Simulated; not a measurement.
# Sr2Mn2F12, PBE +U: a self-consistent calculation at fixed positions

Program: an electronic-structure code (development build), plane waves with its own PAW datasets. The cell is a known structure type with other elements put in, at an estimated volume. It was generated, and needn't be a real material.

## Input

Lengths are in Å, energies in eV and positions fractional. Keys for the starting density, mixing and convergence are left out.

```yaml
crystal:
  lattice:
    - [0.0, 4.10551259, 4.46051678]
    - [-3.55547459, -2.0527553, 4.46051678]
    - [3.55547459, -2.0527553, 4.46051678]
  symmetry: { detect: false, time_reversal: true }
  atoms:
    - { symbol: Sr, position: [0.25, 0.25, 0.25] }
    - { symbol: Sr, position: [0.75, 0.75, 0.75] }
    - { symbol: Mn, position: [0.0, 0.0, 0.0], spin: 4.5 }
    - { symbol: Mn, position: [0.5, 0.5, 0.5], spin: 4.5 }
    - { symbol: F, position: [0.458, 0.458, 0.818] }
    - { symbol: F, position: [0.958, 0.958, 0.318] }
    - { symbol: F, position: [0.318, 0.958, 0.958] }
    - { symbol: F, position: [0.818, 0.458, 0.458] }
    - { symbol: F, position: [0.458, 0.818, 0.458] }
    - { symbol: F, position: [0.958, 0.318, 0.958] }
    - { symbol: F, position: [0.042, 0.042, 0.682] }
    - { symbol: F, position: [0.542, 0.542, 0.182] }
    - { symbol: F, position: [0.042, 0.682, 0.042] }
    - { symbol: F, position: [0.542, 0.182, 0.542] }
    - { symbol: F, position: [0.182, 0.542, 0.542] }
    - { symbol: F, position: [0.682, 0.042, 0.042] }
kpoints:
  mp_grid: { grid: [3, 3, 3], shift: [0.0, 0.0, 0.0] }
magnetization:
  spin_polarized: true
scf:
  occupations: { method: tetrahedron }
  lower_state_search: standard
hamiltonian:
  pseudopotentials: { kind: paw }
  xc: pbe
  hubbard:
    projectors: all-electron-ortho-atomic
    sites:
      - { species: Mn, l: d, u_eff: 4.87 }
      - { species: F, l: p, u_eff: 0.0 }
    v: [{ species: [Mn, F], l: [d, p], v: 0.73, r_cut: 2.171 }]
basis:
  ecutwfc: 420
```

## Result

- Free energy: -24596.1182 eV per cell, -1537.2574 eV per atom (its zero depends on the PAW datasets)
- Valence electrons: 134
- k-points at the start of the run: 14
- Spin: collinear
- Total spin moment of the cell: about 0.0 μB

Electrons near each atom are the smooth valence density's integral over a sphere (radii in Å: Sr 1.40, Mn 1.40, F 0.96). The spheres may overlap, only waves up to 11 Å⁻¹ are summed, and the values aren't ionic charges. The spin moments are the program's own, from other spheres that don't overlap.

| Atom | Electrons | Spin moment, μB |
|---|---|---|
| Sr 1 | 7.95 | 0.00 |
| Sr 2 | 7.95 | 0.00 |
| Mn 3 | 16.55 | 2.48 |
| Mn 4 | 16.55 | -2.48 |
| F 5 | 6.74 | -0.01 |
| F 6 | 6.74 | 0.01 |
| F 7 | 6.74 | 0.01 |
| F 8 | 6.74 | -0.01 |
| F 9 | 6.74 | -0.01 |
| F 10 | 6.74 | 0.01 |
| F 11 | 6.74 | 0.01 |
| F 12 | 6.74 | -0.01 |
| F 13 | 6.74 | 0.01 |
| F 14 | 6.74 | -0.01 |
| F 15 | 6.74 | -0.01 |
| F 16 | 6.74 | 0.01 |

Long-wave Fourier components of the smooth valence density, as the integral over the cell of the density times exp(-iG·r), in electrons:

| h k l | d, Å | Re | Im |
|---|---|---|---|
| 0 1 1 | 4.531 | 24.7 | 0.00 |
| 1 0 1 | 4.531 | 24.7 | 0.00 |
| 1 1 0 | 4.531 | 24.7 | 0.00 |
| 1 0 -1 | 3.555 | 26.4 | 0.00 |
| 1 -1 0 | 3.555 | 26.4 | 0.00 |
| 0 1 -1 | 3.555 | 26.4 | 0.00 |
| 2 1 1 | 2.940 | 23.8 | 0.00 |
| 1 1 2 | 2.940 | 23.8 | 0.00 |
| 1 2 1 | 2.940 | 23.8 | 0.00 |
| 2 0 0 | 2.797 | 33.2 | 0.00 |
| 0 0 2 | 2.797 | 33.2 | 0.00 |
| 0 2 0 | 2.797 | 33.2 | 0.00 |
| 0 2 2 | 2.266 | -2.58 | 0.00 |
| 2 0 2 | 2.266 | -2.58 | 0.00 |

This state isn't known to be the ground state.
